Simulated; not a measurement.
# Ta6In2C4, a composed functional: a self-consistent calculation at fixed positions

Program: an electronic-structure code (development build), plane waves with its own PAW datasets. The cell is a known structure type with other elements put in, then strained and with its atoms displaced. It was generated, and needn't be a real material.

## Input

Lengths are in Å, energies in eV and positions fractional. Keys for the starting density, mixing and convergence are left out.

```yaml
crystal:
  lattice:
    - [1.663011, 2.865788, 0.017507]
    - [-1.653392, 2.860234, 0.015814]
    - [0.010486, 0.119137, 20.342565]
  atoms:
    - { symbol: Ta, position: [0.347263, 0.364744, 0.132583] }
    - { symbol: Ta, position: [0.639536, 0.685668, 0.635616] }
    - { symbol: Ta, position: [0.393766, 0.298015, 0.365998] }
    - { symbol: Ta, position: [0.695131, 0.597964, 0.866704] }
    - { symbol: Ta, position: [0.060119, 0.993411, 0.505326] }
    - { symbol: Ta, position: [0.035244, 0.989452, 0.011597] }
    - { symbol: In, position: [0.033616, 0.987342, 0.746734] }
    - { symbol: In, position: [0.933534, 0.019234, 0.250375] }
    - { symbol: C, position: [0.657126, 0.643383, 0.064703] }
    - { symbol: C, position: [0.348738, 0.330453, 0.573002] }
    - { symbol: C, position: [0.594106, 0.679303, 0.432477] }
    - { symbol: C, position: [0.32364, 0.28596, 0.930184] }
kpoints:
  mp_grid: { grid: [6, 6, 1], shift: [0.5, 0.0, 0.0] }
magnetization:
  spin_polarized: false
scf:
  occupations: { method: fermi_dirac, width: 0.071 }
  lower_state_search: "off"
hamiltonian:
  pseudopotentials: { kind: paw }
  xc: { exchange: r2scan, correlation: pbe }
basis:
  ecutwfc: 500
```

## Result

- Free energy: -71885.5759 eV per cell, -5990.4647 eV per atom (its zero depends on the PAW datasets)
- Energy extrapolated to zero smearing: -71885.5488 eV per cell
- Valence electrons: 120
- k-points at the start of the run: 18
- Spin: not polarised

Electrons near each atom are the smooth valence density's integral over a sphere (radii in Å: Ta 1.40, In 1.40, C 1.06). The spheres may overlap, only waves up to 11 Å⁻¹ are summed, and the values aren't ionic charges.

| Atom | Electrons |
|---|---|
| Ta 1 | 11.08 |
| Ta 2 | 11.12 |
| Ta 3 | 11.06 |
| Ta 4 | 11.00 |
| Ta 5 | 11.11 |
| Ta 6 | 11.22 |
| In 7 | 11.58 |
| In 8 | 11.57 |
| C 9 | 4.03 |
| C 10 | 3.87 |
| C 11 | 3.86 |
| C 12 | 3.75 |

Long-wave Fourier components of the smooth valence density, as its integral over the cell times exp(-iG·r), in electrons:

| h k l | d, Å | Re | Im |
|---|---|---|---|
| 0 0 1 | 20.341 | -0.03 | -0.14 |
| 0 0 2 | 10.171 | 4.04 | -2.99 |
| 0 0 3 | 6.780 | 1.43 | -1.49 |
| 0 0 4 | 5.085 | -0.75 | -3.15 |
| 0 0 5 | 4.068 | -1.97 | -2.55 |
| 0 0 6 | 3.390 | -2.01 | -5.59 |
| 0 0 7 | 2.906 | 0.22 | -2.06 |
| 1 0 0 | 2.874 | 5.58 | -1.28 |
| 0 1 0 | 2.866 | 9.48 | -1.25 |
| 1 1 0 | 2.863 | 14.3 | -2.47 |
| 1 0 1 | 2.848 | -3.80 | 3.45 |
| 1 0 -1 | 2.843 | 9.85 | -0.89 |
| 0 1 1 | 2.840 | -15.9 | -1.99 |
| 1 1 1 | 2.840 | 17.1 | -0.91 |

This state isn't known to be the ground state.
